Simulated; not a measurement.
# Na6Ge6Al6, LDA: a self-consistent calculation at fixed positions

Program: an electronic-structure code (development build), plane waves with its own PAW datasets. The cell is a slab in vacuum. It was generated, and needn't be a real material.

## Input

Lengths are in Å, energies in eV and positions fractional. Keys for the starting density, mixing and convergence are left out.

```yaml
crystal:
  lattice:
    - [4.129042, 0.0, 0.0]
    - [-0.118795, 4.175034, 0.0]
    - [0.0, 0.0, 34.822903]
  atoms:
    - { symbol: Na, position: [0.26511, 0.255687, 0.018471] }
    - { symbol: Na, position: [0.221629, 0.306888, 0.250689] }
    - { symbol: Na, position: [0.240936, 0.269931, 0.455743] }
    - { symbol: Na, position: [0.734996, 0.760785, 0.190158] }
    - { symbol: Na, position: [0.732588, 0.772774, 0.407238] }
    - { symbol: Na, position: [0.663461, 0.738238, 0.635181] }
    - { symbol: Ge, position: [0.215798, 0.284728, 0.161345] }
    - { symbol: Ge, position: [0.23188, 0.299481, 0.374767] }
    - { symbol: Ge, position: [0.154219, 0.370838, 0.5915] }
    - { symbol: Ge, position: [0.718658, 0.761737, 0.06358] }
    - { symbol: Ge, position: [0.729743, 0.788651, 0.277921] }
    - { symbol: Ge, position: [0.725964, 0.787675, 0.498536] }
    - { symbol: Al, position: [0.763871, 0.284875, 0.110436] }
    - { symbol: Al, position: [0.679351, 0.246233, 0.331887] }
    - { symbol: Al, position: [0.706922, 0.202129, 0.543788] }
    - { symbol: Al, position: [0.253657, 0.807934, 0.109778] }
    - { symbol: Al, position: [0.271335, 0.748685, 0.326212] }
    - { symbol: Al, position: [0.178461, 0.80524, 0.549279] }
kpoints:
  mp_grid: { grid: [4, 4, 1], shift: [0.5, 0.0, 0.0] }
magnetization:
  spin_polarized: false
scf:
  occupations: { method: fermi_dirac }
  lower_state_search: "off"
hamiltonian:
  pseudopotentials: { kind: paw }
  xc: lda
basis:
  ecutwfc: 420
```

## Result

- Free energy: -37172.0674 eV per cell, -2065.1149 eV per atom (its zero depends on the PAW datasets)
- Energy extrapolated to zero smearing: -37171.9861 eV per cell
- Valence electrons: 156
- k-points at the start of the run: 8
- Spin: not polarised

Electrons near each atom are the smooth valence density's integral over a sphere (radii in Å: Na 1.40, Ge 1.40, Al 1.40). The spheres may overlap, only waves up to 11 Å⁻¹ are summed, and the values aren't ionic charges.

| Atom | Electrons |
|---|---|
| Na 1 | 8.16 |
| Na 2 | 8.32 |
| Na 3 | 8.27 |
| Na 4 | 8.30 |
| Na 5 | 8.30 |
| Na 6 | 8.20 |
| Ge 7 | 12.92 |
| Ge 8 | 13.09 |
| Ge 9 | 13.03 |
| Ge 10 | 12.96 |
| Ge 11 | 12.93 |
| Ge 12 | 13.00 |
| Al 13 | 2.05 |
| Al 14 | 2.12 |
| Al 15 | 2.16 |
| Al 16 | 2.04 |
| Al 17 | 2.12 |
| Al 18 | 2.20 |

Long-wave Fourier components of the smooth valence density, as its integral over the cell times exp(-iG·r), in electrons:

| h k l | d, Å | Re | Im |
|---|---|---|---|
| 0 0 1 | 34.823 | -31.6 | -59.7 |
| 0 0 2 | 17.412 | 15.9 | -24.2 |
| 0 0 3 | 11.608 | -1.00 | 0.41 |
| 0 0 4 | 8.706 | -5.61 | -11.5 |
| 0 0 5 | 6.965 | 15.4 | -14.4 |
| 0 0 6 | 5.804 | -3.61 | -1.57 |
| 0 0 7 | 4.975 | -2.01 | -15.8 |
| 0 0 8 | 4.353 | 13.9 | -18.2 |
| 0 1 0 | 4.175 | -9.35 | 3.60 |
| 0 1 1 | 4.145 | 3.41 | -3.41 |
| 0 1 -1 | 4.145 | 6.67 | -0.92 |
| 1 0 0 | 4.127 | 0.05 | 0.85 |
| 1 0 1 | 4.099 | -3.93 | -0.28 |
| 1 0 -1 | 4.099 | -2.22 | -1.10 |

This state isn't known to be the ground state.
